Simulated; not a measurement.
# Sb2Cd4Be, a composed functional: a self-consistent calculation at fixed positions

Program: an electronic-structure code (development build), plane waves with its own PAW datasets. The cell is a known structure type with other elements put in, at an estimated volume. It was generated, and needn't be a real material.

## Input

Lengths are in Å, energies in eV and positions fractional. Keys for the starting density, mixing and convergence are left out.

```yaml
crystal:
  lattice:
    - [5.262422, 0.0, 0.0]
    - [-2.631211, 4.557392, 0.0]
    - [0.0, -3.038258, 7.889236]
  atoms:
    - { symbol: Sb, position: [0.07885, 0.1577, 0.23655] }
    - { symbol: Sb, position: [0.92115, 0.8423, 0.76345] }
    - { symbol: Cd, position: [0.37662, 0.75324, 0.12986] }
    - { symbol: Cd, position: [0.62338, 0.24676, 0.87014] }
    - { symbol: Cd, position: [0.20862, 0.41724, 0.62586] }
    - { symbol: Cd, position: [0.79138, 0.58276, 0.37414] }
    - { symbol: Be, position: [0.0, 0.0, 0.0] }
kpoints:
  mp_grid: { grid: [4, 4, 3], shift: [0.0, 0.0, 0.5] }
magnetization:
  spin_polarized: false
scf:
  occupations: { method: fermi_dirac }
  lower_state_search: "off"
hamiltonian:
  pseudopotentials: { kind: paw }
  xc: { exchange: { pbe: 0.33, rpw86: 0.67 }, correlation: pbesol }
basis:
  ecutwfc: 420
```

## Result

- Free energy: -46326.3275 eV per cell, -6618.0468 eV per atom (its zero depends on the PAW datasets)
- Energy extrapolated to zero smearing: -46326.2689 eV per cell
- Valence electrons: 112
- k-points at the start of the run: 17
- Spin: not polarised

Electrons near each atom are the smooth valence density's integral over a sphere (radii in Å: Sb 1.40, Cd 1.40, Be 1.31). The spheres may overlap, only waves up to 11 Å⁻¹ are summed, and the values aren't ionic charges.

| Atom | Electrons |
|---|---|
| Sb 1 | 13.37 |
| Sb 2 | 13.37 |
| Cd 3 | 18.63 |
| Cd 4 | 18.63 |
| Cd 5 | 18.64 |
| Cd 6 | 18.64 |
| Be 7 | 3.20 |

Long-wave Fourier components of the smooth valence density, as its integral over the cell times exp(-iG·r), in electrons:

| h k l | d, Å | Re | Im |
|---|---|---|---|
| 0 0 1 | 7.889 | 3.33 | 0.00 |
| 0 1 -1 | 4.475 | 6.48 | 0.00 |
| 1 0 0 | 4.475 | 6.48 | 0.00 |
| 1 -1 0 | 4.475 | 6.48 | 0.00 |
| 0 1 0 | 4.253 | -13.9 | 0.00 |
| 1 0 -1 | 4.253 | -13.9 | 0.00 |
| 1 -1 1 | 4.253 | -13.9 | 0.00 |
| 0 0 2 | 3.945 | -22.5 | 0.00 |
| 0 1 -2 | 3.611 | -22.0 | 0.00 |
| 1 0 1 | 3.611 | -22.0 | 0.00 |
| 1 -1 -1 | 3.611 | -22.0 | 0.00 |
| 0 1 1 | 3.283 | 34.3 | 0.00 |
| 1 0 -2 | 3.283 | 34.3 | 0.00 |
| 1 -1 2 | 3.283 | 34.3 | 0.00 |

This state isn't known to be the ground state.
